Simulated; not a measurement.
# Dy2B4C4, a composed functional: a self-consistent calculation at fixed positions

Program: an electronic-structure code (development build), plane waves with its own PAW datasets. The cell is a known structure type with other elements put in, then strained and with its atoms displaced. It was generated, and needn't be a real material.

## Input

Lengths are in Å, energies in eV and positions fractional. Keys for the starting density, mixing and convergence are left out.

```yaml
crystal:
  lattice:
    - [5.37037, -0.005946, 0.004646]
    - [-0.005946, 5.38172, -0.001537]
    - [0.00301, -0.000996, 3.484747]
  atoms:
    - { symbol: Dy, position: [0.999839, 0.003885, 0.008578] }
    - { symbol: Dy, position: [0.495711, 0.486233, 0.993363] }
    - { symbol: B, position: [0.370313, 0.872832, 0.466022] }
    - { symbol: B, position: [0.11577, 0.34809, 0.507352] }
    - { symbol: B, position: [0.627456, 0.129428, 0.502216] }
    - { symbol: B, position: [0.868474, 0.635779, 0.514214] }
    - { symbol: C, position: [0.152193, 0.650655, 0.491311] }
    - { symbol: C, position: [0.328259, 0.165587, 0.503712] }
    - { symbol: C, position: [0.850693, 0.342009, 0.513997] }
    - { symbol: C, position: [0.66769, 0.832876, 0.503675] }
kpoints:
  mp_grid: { grid: [4, 4, 5], shift: [0.5, 0.5, 0.0] }
magnetization:
  spin_polarized: false
scf:
  occupations: { method: fermi_dirac }
  lower_state_search: "off"
hamiltonian:
  pseudopotentials: { kind: paw }
  xc:
    exchange: { pbe: { weight: 1.0, kappa: 0.894, mu: 0.2555 } }
    correlation: lyp
basis:
  ecutwfc: 420
```

## Result

- Free energy: -22923.6166 eV per cell, -2292.3617 eV per atom (its zero depends on the PAW datasets)
- Energy extrapolated to zero smearing: -22923.0916 eV per cell
- Valence electrons: 68
- k-points at the start of the run: 40
- Spin: not polarised

Electrons near each atom are the smooth valence density's integral over a sphere (radii in Å: Dy 1.40, B 1.15, C 1.06). The spheres may overlap, only waves up to 11 Å⁻¹ are summed, and the values aren't ionic charges.

| Atom | Electrons |
|---|---|
| Dy 1 | 18.08 |
| Dy 2 | 18.03 |
| B 3 | 3.59 |
| B 4 | 4.16 |
| B 5 | 3.61 |
| B 6 | 3.99 |
| C 7 | 4.26 |
| C 8 | 4.39 |
| C 9 | 4.45 |
| C 10 | 4.34 |

Long-wave Fourier components of the smooth valence density, as its integral over the cell times exp(-iG·r), in electrons:

| h k l | d, Å | Re | Im |
|---|---|---|---|
| 0 1 0 | 5.382 | -0.05 | -2.11 |
| 1 0 0 | 5.370 | 0.84 | -0.38 |
| 1 -1 0 | 3.806 | 23.2 | -0.32 |
| 1 1 0 | 3.797 | 21.8 | 0.88 |
| 0 0 1 | 3.485 | 10.1 | -0.05 |
| 0 1 -1 | 2.926 | -0.29 | 0.28 |
| 1 0 1 | 2.926 | -1.14 | -1.27 |
| 0 1 1 | 2.924 | 0.70 | -2.67 |
| 1 0 -1 | 2.921 | -0.07 | 0.54 |
| 0 2 0 | 2.691 | 18.5 | 1.30 |
| 2 0 0 | 2.685 | 19.3 | 0.62 |
| 1 -1 1 | 2.572 | 26.4 | -0.46 |
| 1 1 1 | 2.568 | 27.2 | 0.92 |
| 1 -1 -1 | 2.568 | 26.2 | -0.57 |

A later search on this cell and these settings reached a state 1.3 meV per atom lower, so the state above isn't the ground state.
